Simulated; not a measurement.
# K4Os2O4Cl8, PBE: a self-consistent calculation at fixed positions

Program: an electronic-structure code (development build), plane waves with its own PAW datasets. The cell is a slab in vacuum. It was generated, and needn't be a real material.

## Input

Lengths are in Å, energies in eV and positions fractional. Keys for the starting density, mixing and convergence are left out.

```yaml
crystal:
  lattice:
    - [6.714276, 0.0, 0.0]
    - [2.883494, -6.213103, 0.0]
    - [0.0, 0.0, 25.55972377]
  atoms:
    - { symbol: K, position: [0.069476, 0.079519, 0.46533207] }
    - { symbol: K, position: [0.441901, 0.480196, 0.68618373] }
    - { symbol: K, position: [0.377189, 0.390606, 0.35594448] }
    - { symbol: K, position: [0.761852, 0.778098, 0.574917] }
    - { symbol: Os, position: [0.042052, 0.03408, 0.30069958] }
    - { symbol: Os, position: [0.411953, 0.434983, 0.52065517] }
    - { symbol: O, position: [0.910399, 0.912795, 0.34412805] }
    - { symbol: O, position: [0.291143, 0.309672, 0.56474802] }
    - { symbol: O, position: [0.538793, 0.553687, 0.47670264] }
    - { symbol: O, position: [0.918047, 0.94216, 0.69930042] }
    - { symbol: Cl, position: [0.886956, 0.374389, 0.35368893] }
    - { symbol: Cl, position: [0.267585, 0.761683, 0.57493893] }
    - { symbol: Cl, position: [0.369004, 0.895589, 0.35274095] }
    - { symbol: Cl, position: [0.745611, 0.289629, 0.57412032] }
    - { symbol: Cl, position: [0.561419, 0.101052, 0.46834044] }
    - { symbol: Cl, position: [0.937852, 0.492274, 0.68915995] }
    - { symbol: Cl, position: [0.081277, 0.578159, 0.46796768] }
    - { symbol: Cl, position: [0.458197, 0.968501, 0.68890048] }
kpoints:
  mp_grid: { grid: [3, 3, 1], shift: [0.5, 0.0, 0.0] }
magnetization:
  spin_polarized: false
scf:
  occupations: { method: fermi_dirac }
hamiltonian:
  pseudopotentials: { kind: paw }
  xc: pbe
basis:
  ecutwfc: 420
```

## Result

- Free energy: -39827.2533 eV per cell, -2212.6252 eV per atom (its zero depends on the PAW datasets)
- Energy extrapolated to zero smearing: -39826.9305 eV per cell
- Valence electrons: 148
- k-points at the start of the run: 5
- Spin: not polarised

Electrons near each atom are the smooth valence density's integral over a sphere (radii in Å: K 1.40, Os 1.40, O 0.95, Cl 1.28). The spheres may overlap, only waves up to 11 Å⁻¹ are summed, and the values aren't ionic charges.

| Atom | Electrons |
|---|---|
| K 1 | 7.78 |
| K 2 | 7.77 |
| K 3 | 7.78 |
| K 4 | 7.78 |
| Os 5 | 14.75 |
| Os 6 | 15.38 |
| O 7 | 5.51 |
| O 8 | 5.56 |
| O 9 | 5.59 |
| O 10 | 5.10 |
| Cl 11 | 6.13 |
| Cl 12 | 6.19 |
| Cl 13 | 6.17 |
| Cl 14 | 6.19 |
| Cl 15 | 6.21 |
| Cl 16 | 5.99 |
| Cl 17 | 6.22 |
| Cl 18 | 5.98 |

Long-wave Fourier components of the smooth valence density, as its integral over the cell times exp(-iG·r), in electrons:

| h k l | d, Å | Re | Im |
|---|---|---|---|
| 0 0 1 | 25.560 | -102 | -1.96 |
| 0 0 2 | 12.780 | 17.1 | 1.44 |
| 0 0 3 | 8.520 | 19.9 | 4.49 |
| 0 0 4 | 6.390 | 8.35 | -15.3 |
| 0 1 0 | 6.213 | -2.67 | -8.73 |
| 1 0 0 | 6.090 | -1.34 | -12.7 |
| 0 1 1 | 6.037 | 3.42 | -9.37 |
| 0 1 -1 | 6.037 | 18.4 | 24.8 |
| 1 0 1 | 5.925 | 2.54 | -6.68 |
| 1 0 -1 | 5.925 | 16.4 | 27.5 |
| 1 1 0 | 5.715 | 23.6 | 11.5 |
| 0 1 2 | 5.588 | -15.6 | 8.86 |
| 0 1 -2 | 5.588 | -29.8 | -20.3 |
| 1 1 1 | 5.577 | -24.4 | -26.1 |

This state isn't known to be the ground state.
